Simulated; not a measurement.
# LuCo, r2SCAN: a self-consistent calculation at fixed positions

Program: an electronic-structure code (development build), plane waves with its own PAW datasets. The system is an isolated atom, molecule or cluster in a periodic box.

## Input

Lengths are in Å, energies in eV and positions fractional. Keys for the starting density, mixing and convergence are left out.

```yaml
crystal:
  lattice:
    - [13.111265, 0.0, 0.0]
    - [0.0, 10.034265, 0.0]
    - [0.0, 0.0, 11.893563]
  atoms:
    - { symbol: Lu, position: [0.348411002, 0.537366079, 0.37766552], spin: 1.0 }
    - { symbol: Co, position: [0.651588998, 0.462633921, 0.62233448], spin: 3.0 }
kpoints:
  mp_grid: { grid: [1, 1, 1], shift: [0.0, 0.0, 0.0] }
magnetization:
  spin_polarized: true
scf:
  occupations: { method: gaussian, width: 0.1872 }
hamiltonian:
  pseudopotentials: { kind: paw }
  xc: r2scan
basis:
  ecutwfc: 500
```

## Result

- Free energy: -19866.5878 eV per cell, -9933.2939 eV per atom (its zero depends on the PAW datasets)
- Energy extrapolated to zero smearing: -19866.5387 eV per cell
- Valence electrons: 42
- k-points at the start of the run: 1
- Spin: collinear
- Total spin moment of the cell: about 2.0 μB

Electrons near each atom are the smooth valence density's integral over a sphere (radii in Å: Lu 1.40, Co 1.39). The spheres may overlap, only waves up to 11 Å⁻¹ are summed, and the values aren't ionic charges. The spin moments are the program's own, from other spheres that don't overlap.

| Atom | Electrons | Spin moment, μB |
|---|---|---|
| Lu 1 | 22.62 | -0.62 |
| Co 2 | 15.68 | 2.73 |

Long-wave Fourier components of the smooth valence density, as its integral over the cell times exp(-iG·r), in electrons:

| h k l | d, Å | Re | Im |
|---|---|---|---|
| 1 0 0 | 13.111 | -23.7 | -5.92 |
| 0 0 1 | 11.894 | -29.3 | -5.01 |
| 0 1 0 | 10.034 | -39.1 | 1.65 |
| 1 0 1 | 8.809 | -5.93 | 6.87 |
| 1 0 -1 | 8.809 | 39.1 | 1.28 |
| 1 1 0 | 7.968 | 29.6 | 4.52 |
| 1 -1 0 | 7.968 | 14.7 | 6.36 |
| 0 1 1 | 7.669 | 33.6 | 3.47 |
| 0 1 -1 | 7.669 | 21.0 | -5.74 |
| 1 1 1 | 6.620 | -3.25 | -6.59 |
| 1 1 -1 | 6.620 | -38.2 | 0.33 |
| 1 -1 1 | 6.620 | 14.3 | -6.10 |
| 1 -1 -1 | 6.620 | -34.9 | -2.69 |
| 2 0 0 | 6.556 | -12.5 | 6.22 |

This state isn't known to be the ground state.
